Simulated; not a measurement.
# Al8BCr4, PBE: a self-consistent calculation at fixed positions

Program: an electronic-structure code (development build), plane waves with its own PAW datasets. The cell is a known structure type with other elements put in, then strained and with its atoms displaced. It was generated, and needn't be a real material.

## Input

Lengths are in Å, energies in eV and positions fractional. Keys for the starting density, mixing and convergence are left out.

```yaml
crystal:
  lattice:
    - [0.037108, 0.09457, 4.887356]
    - [4.242552, -4.259541, 2.393568]
    - [4.248347, 4.302445, -2.328847]
  atoms:
    - { symbol: Al, position: [0.071904, 0.335241, 0.350081] }
    - { symbol: Al, position: [0.283994, 0.620068, 0.334589] }
    - { symbol: Al, position: [0.008619, 0.67135, 0.680219] }
    - { symbol: Al, position: [0.686227, 0.331489, 0.66454] }
    - { symbol: B, position: [0.050418, 0.028668, 0.034968] }
    - { symbol: Al, position: [0.480975, 0.768449, 0.782809] }
    - { symbol: Al, position: [0.242215, 0.231422, 0.814773] }
    - { symbol: Al, position: [0.55502, 0.217373, 0.247571] }
    - { symbol: Al, position: [0.760809, 0.81149, 0.212675] }
    - { symbol: Cr, position: [0.499967, 0.020319, 0.539072] }
    - { symbol: Cr, position: [0.485988, 0.501903, 0.005655] }
    - { symbol: Cr, position: [0.974282, 0.030383, 0.468815] }
    - { symbol: Cr, position: [0.027299, 0.485468, 0.011476] }
kpoints:
  mp_grid: { grid: [4, 3, 3], shift: [0.0, 0.5, 0.0] }
magnetization:
  spin_polarized: false
scf:
  occupations: { method: fermi_dirac }
  lower_state_search: "off"
hamiltonian:
  pseudopotentials: { kind: paw }
  xc: pbe
basis:
  ecutwfc: 420
```

## Result

- Free energy: -17958.6627 eV per cell, -1381.4356 eV per atom (its zero depends on the PAW datasets)
- Energy extrapolated to zero smearing: -17958.4845 eV per cell
- Valence electrons: 83
- k-points at the start of the run: 19
- Spin: not polarised

Electrons near each atom are the smooth valence density's integral over a sphere (radii in Å: Al 1.40, B 1.15, Cr 1.40). The spheres may overlap, only waves up to 11 Å⁻¹ are summed, and the values aren't ionic charges.

| Atom | Electrons |
|---|---|
| Al 1 | 2.61 |
| Al 2 | 2.66 |
| Al 3 | 2.34 |
| Al 4 | 2.56 |
| B 5 | 2.10 |
| Al 6 | 2.52 |
| Al 7 | 2.83 |
| Al 8 | 3.01 |
| Al 9 | 2.61 |
| Cr 10 | 13.77 |
| Cr 11 | 13.87 |
| Cr 12 | 14.11 |
| Cr 13 | 14.23 |

Long-wave Fourier components of the smooth valence density, as its integral over the cell times exp(-iG·r), in electrons:

| h k l | d, Å | Re | Im |
|---|---|---|---|
| 0 0 1 | 6.089 | 0.56 | -1.25 |
| 0 1 0 | 6.031 | -0.72 | -5.92 |
| 0 1 -1 | 4.326 | -40.6 | 1.54 |
| 1 0 0 | 4.325 | 1.03 | -2.28 |
| 1 1 0 | 4.261 | 0.27 | 3.56 |
| 0 1 1 | 4.245 | -41.5 | 3.82 |
| 1 0 -1 | 4.207 | 0.04 | 0.62 |
| 1 1 -1 | 4.185 | -1.74 | 3.73 |
| 1 0 1 | 3.095 | 1.05 | -9.40 |
| 1 -1 0 | 3.059 | 0.82 | 5.83 |
| 1 1 1 | 3.057 | 1.27 | -4.18 |
| 0 0 2 | 3.044 | 34.1 | -2.82 |
| 0 2 0 | 3.015 | 35.0 | -4.82 |
| 1 -1 -1 | 3.002 | 0.79 | 5.27 |

This state isn't known to be the ground state.
